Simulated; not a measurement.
# I2La2S2, PBEsol with spin-orbit coupling: a self-consistent calculation at fixed positions

Program: an electronic-structure code (development build), plane waves with its own PAW datasets. The cell is a known structure type with other elements put in, at an estimated volume. It was generated, and needn't be a real material.

## Input

Lengths are in Å, energies in eV and positions fractional. Keys for the starting density, mixing and convergence are left out.

```yaml
crystal:
  lattice:
    - [4.312613, 0.0, 0.0]
    - [0.0, 4.312613, 0.0]
    - [0.0, 0.0, 9.896108]
  atoms:
    - { symbol: I, position: [0.25, 0.25, 0.649] }
    - { symbol: I, position: [0.75, 0.75, 0.351] }
    - { symbol: La, position: [0.25, 0.25, 0.206] }
    - { symbol: La, position: [0.75, 0.75, 0.794] }
    - { symbol: S, position: [0.75, 0.25, 0.0] }
    - { symbol: S, position: [0.25, 0.75, 0.0] }
kpoints:
  mp_grid: { grid: [4, 4, 2], shift: [0.0, 0.0, 0.5] }
magnetization:
  noncollinear: true
  spin_orbit: true
scf:
  occupations: { method: fermi_dirac }
hamiltonian:
  pseudopotentials: { kind: paw_fr }
  xc: pbesol
basis:
  ecutwfc: 420
```

## Result

- Free energy: -28982.7883 eV per cell, -4830.4647 eV per atom (its zero depends on the PAW datasets)
- Energy extrapolated to zero smearing: -28982.7453 eV per cell
- Valence electrons: 68
- k-points at the start of the run: 6
- Spin: spinor wavefunctions, with every site's spin moment under 0.01 μB

Electrons near each atom are the smooth valence density's integral over a sphere (radii in Å: I 1.40, La 1.40, S 1.32). The spheres may overlap, only waves up to 11 Å⁻¹ are summed, and the values aren't ionic charges.

| Atom | Electrons |
|---|---|
| I 1 | 15.13 |
| I 2 | 15.13 |
| La 3 | 8.17 |
| La 4 | 8.17 |
| S 5 | 5.26 |
| S 6 | 5.26 |

Long-wave Fourier components of the smooth valence density, as its integral over the cell times exp(-iG·r), in electrons:

| h k l | d, Å | Re | Im |
|---|---|---|---|
| 0 0 1 | 9.896 | -2.34 | 0.00 |
| 0 0 2 | 4.948 | -11.1 | 0.00 |
| 0 1 1 | 3.954 | 8.71 | 0.00 |
| 0 1 -1 | 3.954 | -8.71 | 0.00 |
| 1 0 1 | 3.954 | 8.71 | 0.00 |
| 1 0 -1 | 3.954 | -8.71 | 0.00 |
| 0 0 3 | 3.299 | 19.9 | 0.00 |
| 0 1 2 | 3.251 | -25.5 | 0.00 |
| 0 1 -2 | 3.251 | 25.5 | 0.00 |
| 1 0 2 | 3.251 | -25.5 | 0.00 |
| 1 0 -2 | 3.251 | 25.5 | 0.00 |
| 1 1 0 | 3.050 | -23.3 | 0.00 |
| 1 -1 0 | 3.050 | 23.3 | 0.00 |
| 1 1 1 | 2.914 | 14.6 | 0.00 |

This state isn't known to be the ground state.
